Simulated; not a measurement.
# Nb2Cu4Se8Na2, LDA: a self-consistent calculation at fixed positions

Program: an electronic-structure code (development build), plane waves with its own PAW datasets. The cell is a known structure type with other elements put in, then strained and with its atoms displaced. It was generated, and needn't be a real material.

## Input

Lengths are in Å, energies in eV and positions fractional. Keys for the starting density, mixing and convergence are left out.

```yaml
crystal:
  lattice:
    - [-8.006415, 0.089731, 0.275902]
    - [-0.205214, 0.049173, 5.614955]
    - [-0.213498, 9.329797, 2.889178]
  atoms:
    - { symbol: Nb, position: [0.74709, 0.869607, 0.775334] }
    - { symbol: Nb, position: [0.255459, 0.629088, 0.226602] }
    - { symbol: Cu, position: [0.751619, 0.343088, 0.794723] }
    - { symbol: Cu, position: [0.256536, 0.162692, 0.208176] }
    - { symbol: Cu, position: [0.503497, 0.724904, 0.011044] }
    - { symbol: Cu, position: [0.000192, 0.716203, 0.012458] }
    - { symbol: Se, position: [0.75849, 0.979503, 0.98093] }
    - { symbol: Se, position: [0.23491, 0.976445, 0.010162] }
    - { symbol: Se, position: [0.514861, 0.606118, 0.794498] }
    - { symbol: Se, position: [0.499079, 0.401067, 0.215998] }
    - { symbol: Se, position: [0.016812, 0.613067, 0.787604] }
    - { symbol: Se, position: [0.002226, 0.400571, 0.212944] }
    - { symbol: Se, position: [0.757026, 0.234645, 0.571558] }
    - { symbol: Se, position: [0.242563, 0.774945, 0.430399] }
    - { symbol: Na, position: [0.747198, 0.824278, 0.363134] }
    - { symbol: Na, position: [0.250533, 0.189388, 0.634782] }
kpoints:
  mp_grid: { grid: [3, 4, 2], shift: [0.0, 0.0, 0.5] }
magnetization:
  spin_polarized: false
scf:
  occupations: { method: fermi_dirac, width: 0.0528 }
  lower_state_search: "off"
hamiltonian:
  pseudopotentials: { kind: paw }
  xc: lda
basis:
  ecutwfc: 420
```

## Result

- Free energy: -81115.1632 eV per cell, -5069.6977 eV per atom (its zero depends on the PAW datasets)
- Energy extrapolated to zero smearing: -81115.1632 eV per cell
- Valence electrons: 248
- k-points at the start of the run: 12
- Spin: not polarised

Electrons near each atom are the smooth valence density's integral over a sphere (radii in Å: Nb 1.40, Cu 1.40, Se 1.40, Na 1.40). The spheres may overlap, only waves up to 11 Å⁻¹ are summed, and the values aren't ionic charges.

| Atom | Electrons |
|---|---|
| Nb 1 | 11.65 |
| Nb 2 | 11.72 |
| Cu 3 | 18.80 |
| Cu 4 | 18.68 |
| Cu 5 | 18.77 |
| Cu 6 | 18.91 |
| Se 7 | 15.42 |
| Se 8 | 15.19 |
| Se 9 | 15.16 |
| Se 10 | 15.32 |
| Se 11 | 15.03 |
| Se 12 | 15.21 |
| Se 13 | 15.10 |
| Se 14 | 15.08 |
| Na 15 | 8.06 |
| Na 16 | 8.07 |

Long-wave Fourier components of the smooth valence density, as its integral over the cell times exp(-iG·r), in electrons:

| h k l | d, Å | Re | Im |
|---|---|---|---|
| 0 0 1 | 9.302 | 56.4 | -2.11 |
| 1 0 0 | 7.989 | 2.28 | -0.08 |
| 1 0 1 | 6.128 | -58.0 | 2.05 |
| 1 0 -1 | 5.995 | 58.7 | -0.30 |
| 0 1 1 | 5.390 | -5.57 | 31.1 |
| 0 1 0 | 5.342 | -13.8 | 24.6 |
| 0 0 2 | 4.651 | -19.9 | -1.33 |
| 1 1 1 | 4.631 | -12.0 | 11.1 |
| 1 1 0 | 4.571 | 13.7 | -4.29 |
| 1 -1 -1 | 4.322 | 15.0 | 11.1 |
| 1 -1 0 | 4.321 | -11.0 | -5.51 |
| 0 1 2 | 4.192 | 14.0 | 43.0 |
| 0 1 -1 | 4.125 | 10.1 | 34.3 |
| 1 0 2 | 4.059 | -18.3 | -0.85 |

This state isn't known to be the ground state.
